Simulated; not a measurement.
# SO4Ni, a composed functional: a self-consistent calculation at fixed positions

Program: an electronic-structure code (development build), plane waves with its own PAW datasets. The cell is a known structure type with other elements put in, then strained and with its atoms displaced. It was generated, and needn't be a real material.

## Input

Lengths are in Å, energies in eV and positions fractional. Keys for the starting density, mixing and convergence are left out.

```yaml
crystal:
  lattice:
    - [0.024169, 3.49192, 3.47353]
    - [3.49819, 0.027133, 3.470566]
    - [3.501425, 3.492191, 0.023897]
  atoms:
    - { symbol: S, position: [0.999355, 0.001964, 0.009179] }
    - { symbol: O, position: [0.885216, 0.880511, 0.878745] }
    - { symbol: O, position: [0.888906, 0.868606, 0.361184] }
    - { symbol: O, position: [0.3625, 0.890762, 0.872114] }
    - { symbol: O, position: [0.879409, 0.354649, 0.890273] }
    - { symbol: Ni, position: [0.74872, 0.748689, 0.747004], spin: 2.0 }
kpoints:
  mp_grid: { grid: [5, 5, 5], shift: [0, 0, 0] }
magnetization:
  spin_polarized: true
scf:
  occupations: { method: fermi_dirac }
hamiltonian:
  pseudopotentials: { kind: paw }
  xc:
    exchange: pbe
    correlation: pbe
    exx: { coeff: 0.314, omega: 0.221 }
basis:
  ecutwfc: 420
```

## Result

- Free energy: -9000.1797 eV per cell, -1500.0300 eV per atom (its zero depends on the PAW datasets)
- Energy extrapolated to zero smearing: -9000.1797 eV per cell
- Valence electrons: 48
- k-points at the start of the run: 63
- Spin: collinear
- Total spin moment of the cell: about 2.0 μB

Electrons near each atom are the smooth valence density's integral over a sphere (radii in Å: S 1.32, O 0.95, Ni 1.38). The spheres may overlap, only waves up to 11 Å⁻¹ are summed, and the values aren't ionic charges. The spin moments are the program's own, from other spheres that don't overlap.

| Atom | Electrons | Spin moment, μB |
|---|---|---|
| S 1 | 10.99 | 0.02 |
| O 2 | 6.22 | 0.04 |
| O 3 | 6.40 | 0.05 |
| O 4 | 6.34 | 0.05 |
| O 5 | 6.36 | 0.05 |
| Ni 6 | 22.05 | 1.44 |

Long-wave Fourier components of the smooth valence density, as its integral over the cell times exp(-iG·r), in electrons:

| h k l | d, Å | Re | Im |
|---|---|---|---|
| 1 1 1 | 4.042 | 11.8 | -21.9 |
| 0 0 1 | 4.005 | 11.0 | 21.4 |
| 1 0 0 | 4.005 | 11.4 | 21.3 |
| 0 1 0 | 4.000 | 11.3 | 21.4 |
| 0 1 1 | 3.488 | -10.0 | -0.56 |
| 1 0 1 | 3.478 | -9.97 | -0.58 |
| 1 1 0 | 3.460 | -10.4 | -0.30 |
| 1 1 2 | 2.473 | 13.6 | 0.27 |
| 1 2 1 | 2.464 | 13.5 | 0.45 |
| 2 1 1 | 2.462 | 13.6 | 0.62 |
| 1 -1 0 | 2.453 | 13.6 | -0.67 |
| 1 0 -1 | 2.449 | 13.5 | 0.53 |
| 0 1 -1 | 2.444 | 13.5 | -1.25 |
| 1 2 2 | 2.111 | -4.19 | 5.82 |

This state isn't known to be the ground state.
